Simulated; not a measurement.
# Cl2N2Ti2, PBE +U with spin-orbit coupling: a self-consistent calculation at fixed positions

Program: an electronic-structure code (development build), plane waves with its own PAW datasets. The cell is strained, with displaced atoms. It was generated, and needn't be a real material.

## Input

Lengths are in Å, energies in eV and positions fractional. Keys for the starting density, mixing and convergence are left out.

```yaml
crystal:
  lattice:
    - [4.008894, 0.034747, 0.008335]
    - [0.028755, 3.316025, -0.000989]
    - [0.016519, -0.002368, 7.848436]
  atoms:
    - { symbol: Cl, position: [0.063655, 0.074678, 0.314657] }
    - { symbol: Cl, position: [0.531616, 0.561955, 0.677886] }
    - { symbol: "N", position: [0.995332, 0.066552, 0.959769] }
    - { symbol: "N", position: [0.489037, 0.506425, 0.032031] }
    - { symbol: Ti, position: [0.027976, 0.493529, 0.0867], spin: 1, spin_axis: [0.0021, -0.0003, 1.0] }
    - { symbol: Ti, position: [0.561631, 0.931269, 0.877493], spin: 1, spin_axis: [0.0021, -0.0003, 1.0] }
kpoints:
  mp_grid: { grid: [5, 5, 3], shift: [0.0, 0.0, 0.0] }
magnetization:
  noncollinear: true
  spin_orbit: true
scf:
  occupations: { method: fermi_dirac, width: 0.0283 }
hamiltonian:
  pseudopotentials: { kind: paw_fr }
  xc: pbe
  hubbard:
    projectors: all-electron-ortho-atomic
    sites: [{ species: Ti, l: d, u_eff: 3.1 }]
basis:
  ecutwfc: 420
```

## Result

- Free energy: -7927.9539 eV per cell, -1321.3256 eV per atom (its zero depends on the PAW datasets)
- Energy extrapolated to zero smearing: -7927.9539 eV per cell
- Valence electrons: 48
- k-points at the start of the run: 75
- Spin: spinor wavefunctions, with every site's spin moment under 0.01 μB

Electrons near each atom are the smooth valence density's integral over a sphere (radii in Å: Cl 1.28, N 1.02, Ti 1.40). The spheres may overlap, only waves up to 11 Å⁻¹ are summed, and the values aren't ionic charges.

| Atom | Electrons |
|---|---|
| Cl 1 | 6.29 |
| Cl 2 | 6.47 |
| N 3 | 5.14 |
| N 4 | 5.02 |
| Ti 5 | 11.96 |
| Ti 6 | 11.90 |

Eigenvalues of the Hubbard occupation matrices (spin and orbital together):

- Ti 5 3d: 0.16 0.16 0.17 0.18 0.21 0.21 0.32 0.32 0.37 0.37
- Ti 6 3d: 0.16 0.16 0.20 0.20 0.21 0.21 0.34 0.34 0.36 0.36

Long-wave Fourier components of the smooth valence density, as its integral over the cell times exp(-iG·r), in electrons:

| h k l | d, Å | Re | Im |
|---|---|---|---|
| 0 0 1 | 7.848 | 21.1 | 1.96 |
| 1 0 0 | 4.008 | 0.21 | 0.67 |
| 0 0 2 | 3.924 | 5.55 | 1.17 |
| 1 0 1 | 3.576 | -3.64 | -13.9 |
| 1 0 -1 | 3.564 | 6.89 | 16.1 |
| 0 1 0 | 3.316 | -1.12 | 1.27 |
| 0 1 -1 | 3.055 | 3.11 | -3.10 |
| 0 1 1 | 3.054 | -6.33 | 4.58 |
| 1 0 2 | 2.810 | 0.30 | -4.99 |
| 1 0 -2 | 2.798 | 5.17 | 4.79 |
| 0 0 3 | 2.616 | 5.49 | -0.91 |
| 1 1 0 | 2.577 | -2.65 | -4.22 |
| 0 1 -2 | 2.534 | -2.61 | -18.0 |
| 1 -1 0 | 2.533 | 0.57 | 8.43 |

This state isn't known to be the ground state.
